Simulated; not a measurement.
# CsP3Zn4, r2SCAN: a self-consistent calculation at fixed positions

Program: an electronic-structure code (development build), plane waves with its own PAW datasets. The cell is strained, with displaced atoms. It was generated, and needn't be a real material.

## Input

Lengths are in Å, energies in eV and positions fractional. Keys for the starting density, mixing and convergence are left out.

```yaml
crystal:
  lattice:
    - [4.114811, 0.005241, 0.016082]
    - [0.005241, 4.120458, -0.021278]
    - [0.040676, -0.053816, 10.381157]
  atoms:
    - { symbol: Cs, position: [0.021137, 0.007361, 0.508228] }
    - { symbol: P, position: [0.516622, 0.475034, 0.266715] }
    - { symbol: P, position: [0.486669, 0.514245, 0.730907] }
    - { symbol: P, position: [0.942811, 0.009132, 0.993107] }
    - { symbol: Zn, position: [0.962255, 0.481789, 0.16428] }
    - { symbol: Zn, position: [0.545384, 0.970844, 0.170253] }
    - { symbol: Zn, position: [0.022857, 0.518597, 0.844664] }
    - { symbol: Zn, position: [0.46194, 0.97011, 0.844077] }
kpoints:
  mp_grid: { grid: [5, 5, 2], shift: [0.0, 0.0, 0.0] }
magnetization:
  spin_polarized: false
scf:
  occupations: { method: fermi_dirac }
  lower_state_search: "off"
hamiltonian:
  pseudopotentials: { kind: paw }
  xc: r2scan
basis:
  ecutwfc: 500
```

## Result

- Free energy: -21268.4214 eV per cell, -2658.5527 eV per atom (its zero depends on the PAW datasets)
- Energy extrapolated to zero smearing: -21268.4200 eV per cell
- Valence electrons: 72
- k-points at the start of the run: 26
- Spin: not polarised

Electrons near each atom are the smooth valence density's integral over a sphere (radii in Å: Cs 1.40, P 1.39, Zn 1.40). The spheres may overlap, only waves up to 11 Å⁻¹ are summed, and the values aren't ionic charges.

| Atom | Electrons |
|---|---|
| Cs 1 | 6.68 |
| P 2 | 4.84 |
| P 3 | 4.74 |
| P 4 | 4.61 |
| Zn 5 | 11.47 |
| Zn 6 | 11.46 |
| Zn 7 | 11.39 |
| Zn 8 | 11.43 |

Long-wave Fourier components of the smooth valence density, as its integral over the cell times exp(-iG·r), in electrons:

| h k l | d, Å | Re | Im |
|---|---|---|---|
| 0 0 1 | 10.380 | 19.9 | -0.24 |
| 0 0 2 | 5.190 | -15.9 | 0.95 |
| 0 1 0 | 4.120 | 1.44 | 3.01 |
| 1 0 0 | 4.115 | 1.69 | 1.81 |
| 0 1 -1 | 3.843 | 1.06 | 1.76 |
| 1 0 1 | 3.836 | 7.10 | 2.50 |
| 0 1 1 | 3.816 | -3.89 | 2.09 |
| 1 0 -1 | 3.815 | -8.39 | 1.47 |
| 0 0 3 | 3.460 | -35.5 | 4.84 |
| 0 1 -2 | 3.244 | 11.1 | -1.73 |
| 1 0 2 | 3.237 | 16.8 | -1.17 |
| 1 0 -2 | 3.212 | 3.11 | -0.44 |
| 0 1 2 | 3.211 | 7.08 | -1.35 |
| 1 1 0 | 2.915 | -23.7 | -3.22 |

This state isn't known to be the ground state.
